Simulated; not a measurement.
# Ga4Sb4, r2SCAN: a self-consistent calculation at fixed positions

Program: an electronic-structure code (development build), plane waves with its own PAW datasets. The cell is strained, with displaced atoms. It was generated, and needn't be a real material.

## Input

Lengths are in Å, energies in eV and positions fractional. Keys for the starting density, mixing and convergence are left out.

```yaml
crystal:
  lattice:
    - [-3.016048, 0.020148, 3.02369]
    - [3.022638, -6.088846, 2.989984]
    - [2.993927, 6.100431, 3.041866]
  atoms:
    - { symbol: Ga, position: [0.02206, 0.010436, 0.977651] }
    - { symbol: Ga, position: [0.012867, 0.504467, 0.479912] }
    - { symbol: Ga, position: [0.465201, 0.992891, 0.515792] }
    - { symbol: Ga, position: [0.50623, 0.475706, 0.014416] }
    - { symbol: Sb, position: [0.989789, 0.1199, 0.370833] }
    - { symbol: Sb, position: [0.01648, 0.610176, 0.882503] }
    - { symbol: Sb, position: [0.487607, 0.142, 0.877785] }
    - { symbol: Sb, position: [0.512559, 0.597028, 0.365967] }
kpoints:
  mp_grid: { grid: [4, 3, 3], shift: [0.5, 0.0, 0.0] }
magnetization:
  spin_polarized: false
scf:
  occupations: { method: fermi_dirac }
  lower_state_search: "off"
hamiltonian:
  pseudopotentials: { kind: paw }
  xc: r2scan
basis:
  ecutwfc: 500
```

## Result

- Free energy: -41157.9850 eV per cell, -5144.7481 eV per atom (its zero depends on the PAW datasets)
- Energy extrapolated to zero smearing: -41157.9811 eV per cell
- Valence electrons: 112
- k-points at the start of the run: 18
- Spin: not polarised

Electrons near each atom are the smooth valence density's integral over a sphere (radii in Å: Ga 1.40, Sb 1.40). The spheres may overlap, only waves up to 11 Å⁻¹ are summed, and the values aren't ionic charges.

| Atom | Electrons |
|---|---|
| Ga 1 | 12.06 |
| Ga 2 | 12.17 |
| Ga 3 | 12.03 |
| Ga 4 | 12.36 |
| Sb 5 | 13.18 |
| Sb 6 | 13.12 |
| Sb 7 | 13.45 |
| Sb 8 | 13.37 |

Long-wave Fourier components of the smooth valence density, as its integral over the cell times exp(-iG·r), in electrons:

| h k l | d, Å | Re | Im |
|---|---|---|---|
| 0 0 1 | 6.992 | 1.37 | -1.13 |
| 0 1 0 | 6.974 | -2.98 | -5.08 |
| 0 1 -1 | 6.094 | -1.42 | -8.46 |
| 1 0 0 | 4.271 | 0.11 | -4.62 |
| 0 1 1 | 4.260 | -0.41 | 1.76 |
| 0 1 -2 | 3.671 | -2.57 | 0.83 |
| 0 2 -1 | 3.663 | -2.89 | 3.24 |
| 1 0 1 | 3.657 | 2.28 | -0.34 |
| 1 -1 0 | 3.647 | 1.51 | -5.27 |
| 1 1 0 | 3.637 | 1.75 | -0.65 |
| 1 0 -1 | 3.632 | -3.08 | -0.40 |
| 1 -1 1 | 3.513 | 36.8 | -40.1 |
| 0 0 2 | 3.496 | 37.8 | 41.3 |
| 0 2 0 | 3.487 | 42.4 | -36.9 |

This state isn't known to be the ground state.
